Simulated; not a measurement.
# Th2Te2, r2SCAN: a self-consistent calculation at fixed positions

Program: an electronic-structure code (development build), plane waves with its own PAW datasets. The cell is strained, with displaced atoms. It was generated, and needn't be a real material.

## Input

Lengths are in Å, energies in eV and positions fractional. Keys for the starting density, mixing and convergence are left out.

```yaml
crystal:
  lattice:
    - [7.500512, 0.006017, 0.012326]
    - [0.003008, 3.781737, 0.009041]
    - [0.006163, 0.009041, 3.772505]
  atoms:
    - { symbol: Th, position: [0.008915, 0.021498, 0.038421] }
    - { symbol: Th, position: [0.473157, 0.042642, 0.998446] }
    - { symbol: Te, position: [0.240896, 0.508286, 0.512115] }
    - { symbol: Te, position: [0.761393, 0.531651, 0.493384] }
kpoints:
  mp_grid: { grid: [3, 5, 5], shift: [0.5, 0.5, 0.0] }
magnetization:
  spin_polarized: false
scf:
  occupations: { method: fermi_dirac }
  lower_state_search: "off"
hamiltonian:
  pseudopotentials: { kind: paw }
  xc: r2scan
basis:
  ecutwfc: 500
```

## Result

- Free energy: -40483.0940 eV per cell, -10120.7735 eV per atom (its zero depends on the PAW datasets)
- Energy extrapolated to zero smearing: -40483.0638 eV per cell
- Valence electrons: 56
- k-points at the start of the run: 38
- Spin: not polarised

Electrons near each atom are the smooth valence density's integral over a sphere (radii in Å: Th 1.40, Te 1.40). The spheres may overlap, only waves up to 11 Å⁻¹ are summed, and the values aren't ionic charges.

| Atom | Electrons |
|---|---|
| Th 1 | 8.65 |
| Th 2 | 8.61 |
| Te 3 | 14.43 |
| Te 4 | 14.31 |

Long-wave Fourier components of the smooth valence density, as its integral over the cell times exp(-iG·r), in electrons:

| h k l | d, Å | Re | Im |
|---|---|---|---|
| 1 0 0 | 7.500 | 2.01 | -2.22 |
| 0 1 0 | 3.782 | -11.1 | 0.50 |
| 0 0 1 | 3.772 | -11.3 | -0.94 |
| 2 0 0 | 3.750 | -11.3 | 1.58 |
| 1 1 0 | 3.379 | -2.90 | -0.13 |
| 1 -1 0 | 3.375 | 0.68 | -1.70 |
| 1 0 1 | 3.375 | -0.21 | -2.31 |
| 1 0 -1 | 3.366 | -2.54 | 0.03 |
| 0 1 1 | 2.677 | 22.2 | -4.20 |
| 2 1 0 | 2.665 | 21.9 | -2.79 |
| 0 1 -1 | 2.664 | 22.1 | -2.27 |
| 2 0 1 | 2.664 | 22.0 | -0.55 |
| 2 -1 0 | 2.661 | 21.8 | 3.53 |
| 2 0 -1 | 2.655 | 21.8 | 1.30 |

This state isn't known to be the ground state.
